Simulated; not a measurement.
# NaBeH3, HSE06: a self-consistent calculation at fixed positions

Program: an electronic-structure code (development build), plane waves with its own PAW datasets. The cell is strained, with displaced atoms. It was generated, and needn't be a real material.

## Input

Lengths are in Å, energies in eV and positions fractional. Keys for the starting density, mixing and convergence are left out.

```yaml
crystal:
  lattice:
    - [3.223081, -0.038299, 0.075417]
    - [-0.038299, 3.347813, 0.004959]
    - [0.075417, 0.004959, 3.172032]
  atoms:
    - { symbol: Na, position: [0.518429, 0.518433, 0.481479] }
    - { symbol: Be, position: [0.001745, 0.984651, 0.008232] }
    - { symbol: H, position: [0.994834, 0.997369, 0.509175] }
    - { symbol: H, position: [0.491353, 0.998328, 0.983925] }
    - { symbol: H, position: [0.996119, 0.512531, 0.992623] }
kpoints:
  mp_grid: { grid: [4, 4, 4], shift: [0, 0, 0] }
magnetization:
  spin_polarized: false
scf:
  occupations: { method: gaussian, width: 0.2072 }
hamiltonian:
  pseudopotentials: { kind: paw }
  xc: hse06
basis:
  ecutwfc: 420
```

## Result

The hybrid ran on the mesh above. Its free energy and density were then corrected to a 6×5×6 mesh, by adding the change that a PBE run showed between the two meshes.

- Free energy: -1627.3594 eV per cell, -325.4719 eV per atom (its zero depends on the PAW datasets)
- Valence electrons: 14
- k-points at the start of the run: 36
- Spin: not polarised

Electrons near each atom are the smooth valence density's integral over a sphere (radii in Å: Na 1.40, Be 1.31, H 0.66). The spheres may overlap, only waves up to 11 Å⁻¹ are summed, and the values aren't ionic charges.

| Atom | Electrons |
|---|---|
| Na 1 | 8.52 |
| Be 2 | 2.28 |
| H 3 | 0.74 |
| H 4 | 0.73 |
| H 5 | 0.72 |

Long-wave Fourier components of the smooth valence density, as its integral over the cell times exp(-iG·r), in electrons:

| h k l | d, Å | Re | Im |
|---|---|---|---|
| 0 1 0 | 3.347 | -5.41 | 0.99 |
| 1 0 0 | 3.220 | -5.38 | 0.79 |
| 0 0 1 | 3.169 | -5.38 | -0.68 |
| 1 -1 0 | 2.348 | 5.49 | -0.14 |
| 1 0 1 | 2.314 | 5.42 | -0.06 |
| 0 1 1 | 2.306 | 5.41 | 0.14 |
| 0 1 -1 | 2.297 | 5.24 | -1.31 |
| 1 1 0 | 2.294 | 5.24 | -1.29 |
| 1 0 -1 | 2.207 | 5.09 | -1.35 |
| 1 -1 1 | 1.916 | -6.53 | -0.75 |
| 1 1 1 | 1.891 | -6.45 | 0.54 |
| 1 -1 -1 | 1.859 | -6.34 | 0.52 |
| 1 1 -1 | 1.827 | -5.96 | 1.71 |
| 0 2 0 | 1.674 | 5.49 | -1.09 |

This state isn't known to be the ground state.
